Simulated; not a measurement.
# Pb2Ni3S2, PBE: a self-consistent calculation at fixed positions

Program: an electronic-structure code (development build), plane waves with its own PAW datasets. The cell matches entry 9000048 of the Crystallography Open Database, at 0.966 times its volume per atom.

## Input

Lengths are in Å, energies in eV and positions fractional. Keys for the starting density, mixing and convergence are left out.

```yaml
crystal:
  lattice:
    - [5.51284272, 0.0, 0.0]
    - [2.75642136, 4.77426416, 0.0]
    - [2.75642136, 1.59141809, 4.50121235]
  atoms:
    - { symbol: Pb, position: [0.0, 0.0, 0.0] }
    - { symbol: Pb, position: [0.5, 0.5, 0.5] }
    - { symbol: Ni, position: [0.5, 0.0, 0.0], spin: 2, spin_axis: [0.82367, 0.29447, -0.48462] }
    - { symbol: Ni, position: [0.0, 0.5, 0.0], spin: 2, spin_axis: [-0.82952, 0.03393, 0.55744] }
    - { symbol: Ni, position: [0.0, 0.0, 0.5], spin: 2, spin_axis: [-0.16732, 0.95391, -0.24913] }
    - { symbol: S, position: [0.285, 0.285, 0.285] }
    - { symbol: S, position: [0.715, 0.715, 0.715] }
kpoints:
  mp_grid: { grid: [4, 4, 4], shift: [0.0, 0.0, 0.0] }
magnetization:
  noncollinear: true
  spin_orbit: false
scf:
  occupations: { method: fermi_dirac }
hamiltonian:
  pseudopotentials: { kind: paw }
  xc: pbe
total_charge: -1
basis:
  ecutwfc: 420
```

## Result

- Free energy: -43124.5777 eV per cell, -6160.6540 eV per atom (its zero depends on the PAW datasets)
- Energy extrapolated to zero smearing: -43124.5509 eV per cell
- Valence electrons: 95
- k-points at the start of the run: 36
- Spin: spinor wavefunctions, with every site's spin moment under 0.01 μB

Electrons near each atom are the smooth valence density's integral over a sphere (radii in Å: Pb 1.40, Ni 1.38, S 1.32). The spheres may overlap, only waves up to 11 Å⁻¹ are summed, and the values aren't ionic charges.

| Atom | Electrons |
|---|---|
| Pb 1 | 12.14 |
| Pb 2 | 12.17 |
| Ni 3 | 17.97 |
| Ni 4 | 17.97 |
| Ni 5 | 17.97 |
| S 6 | 5.53 |
| S 7 | 5.53 |

Long-wave Fourier components of the smooth valence density, as its integral over the cell times exp(-iG·r), in electrons:

| h k l | d, Å | Re | Im |
|---|---|---|---|
| 0 1 0 | 4.501 | 13.9 | 0.00 |
| 1 0 0 | 4.501 | 13.9 | 0.00 |
| 1 1 1 | 4.501 | -42.2 | 0.00 |
| 0 0 1 | 4.501 | 13.9 | 0.00 |
| 1 0 1 | 3.898 | -3.06 | 0.00 |
| 1 1 0 | 3.898 | -3.06 | 0.00 |
| 0 1 1 | 3.898 | -3.06 | 0.00 |
| 1 2 1 | 2.756 | 3.34 | 0.00 |
| 1 -1 0 | 2.756 | 4.93 | 0.00 |
| 2 1 1 | 2.756 | 3.34 | 0.00 |
| 0 1 -1 | 2.756 | 4.93 | 0.00 |
| 1 0 -1 | 2.756 | 4.93 | 0.00 |
| 1 1 2 | 2.756 | 3.34 | 0.00 |
| 0 2 1 | 2.351 | 13.8 | 0.00 |

This state isn't known to be the ground state.
